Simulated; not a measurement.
# O6Be4F2B2, a composed functional: a self-consistent calculation at fixed positions

Program: an electronic-structure code (development build), plane waves with its own PAW datasets. The cell is a crystal's, with a point defect. It was generated, and needn't be a real material.

## Input

Lengths are in Å, energies in eV and positions fractional. Keys for the starting density, mixing and convergence are left out.

```yaml
crystal:
  lattice:
    - [3.992013, 2.38012, -0.02025]
    - [3.824052, -2.089262, 0.060698]
    - [2.554094, 0.248309, -8.571474]
  atoms:
    - { symbol: O, position: [0.073555, 0.951256, 0.270378] }
    - { symbol: O, position: [0.945018, 0.050459, 0.758344] }
    - { symbol: Be, position: [0.467925, 0.992116, 0.000727] }
    - { symbol: F, position: [0.980721, 0.495611, 0.521628] }
    - { symbol: Be, position: [0.439089, 0.955371, 0.190862] }
    - { symbol: F, position: [0.083649, 0.563966, 0.316696] }
    - { symbol: Be, position: [0.583534, 0.048755, 0.815093] }
    - { symbol: Be, position: [0.917903, 0.451464, 0.682951] }
    - { symbol: B, position: [0.752368, 0.241148, 0.244326] }
    - { symbol: B, position: [0.200044, 0.804078, 0.761145] }
    - { symbol: O, position: [0.564732, 0.796622, 0.74382] }
    - { symbol: O, position: [0.205799, 0.479163, 0.749113] }
    - { symbol: O, position: [0.45042, 0.248966, 0.24301] }
    - { symbol: O, position: [0.776958, 0.553423, 0.248606] }
kpoints:
  mp_grid: { grid: [5, 5, 2], shift: [0.0, 0.5, 0.5] }
magnetization:
  spin_polarized: false
scf:
  occupations: { method: fermi_dirac }
  lower_state_search: "off"
hamiltonian:
  pseudopotentials: { kind: paw }
  xc:
    exchange: { pbe: { weight: 1.0, kappa: 1.293, mu: 0.2375 } }
    correlation: lda
basis:
  ecutwfc: 420
```

## Result

- Free energy: -5813.8575 eV per cell, -415.2755 eV per atom (its zero depends on the PAW datasets)
- Energy extrapolated to zero smearing: -5813.7602 eV per cell
- Valence electrons: 64
- k-points at the start of the run: 25
- Spin: not polarised

Electrons near each atom are the smooth valence density's integral over a sphere (radii in Å: O 0.95, Be 1.31, F 0.96, B 1.15). The spheres may overlap, only waves up to 11 Å⁻¹ are summed, and the values aren't ionic charges.

| Atom | Electrons |
|---|---|
| O 1 | 5.80 |
| O 2 | 6.27 |
| Be 3 | 1.99 |
| F 4 | 6.88 |
| Be 5 | 4.25 |
| F 6 | 6.69 |
| Be 7 | 4.42 |
| Be 8 | 5.65 |
| B 9 | 4.85 |
| B 10 | 5.69 |
| O 11 | 5.91 |
| O 12 | 5.91 |
| O 13 | 5.96 |
| O 14 | 5.81 |

Long-wave Fourier components of the smooth valence density, as the integral over the cell of the density times exp(-iG·r), in electrons:

| h k l | d, Å | Re | Im |
|---|---|---|---|
| 0 0 1 | 8.580 | -7.47 | -3.66 |
| 0 0 2 | 4.290 | -33.7 | 3.01 |
| 1 0 0 | 3.939 | 11.9 | -1.66 |
| 1 0 1 | 3.850 | -8.59 | -1.04 |
| 1 1 1 | 3.848 | 8.58 | 0.38 |
| 1 1 0 | 3.746 | -8.57 | 3.67 |
| 0 1 0 | 3.732 | -7.83 | 2.54 |
| 0 1 1 | 3.566 | 4.89 | 3.66 |
| 1 0 -1 | 3.360 | -11.0 | 2.11 |
| 1 1 2 | 3.316 | -10.5 | -2.48 |
| 0 1 -1 | 3.294 | 13.2 | -6.06 |
| 1 0 2 | 3.200 | 2.65 | 5.83 |
| 1 1 -1 | 3.128 | 3.32 | -1.22 |
| 0 1 2 | 2.980 | -5.27 | -2.07 |

This state isn't known to be the ground state.
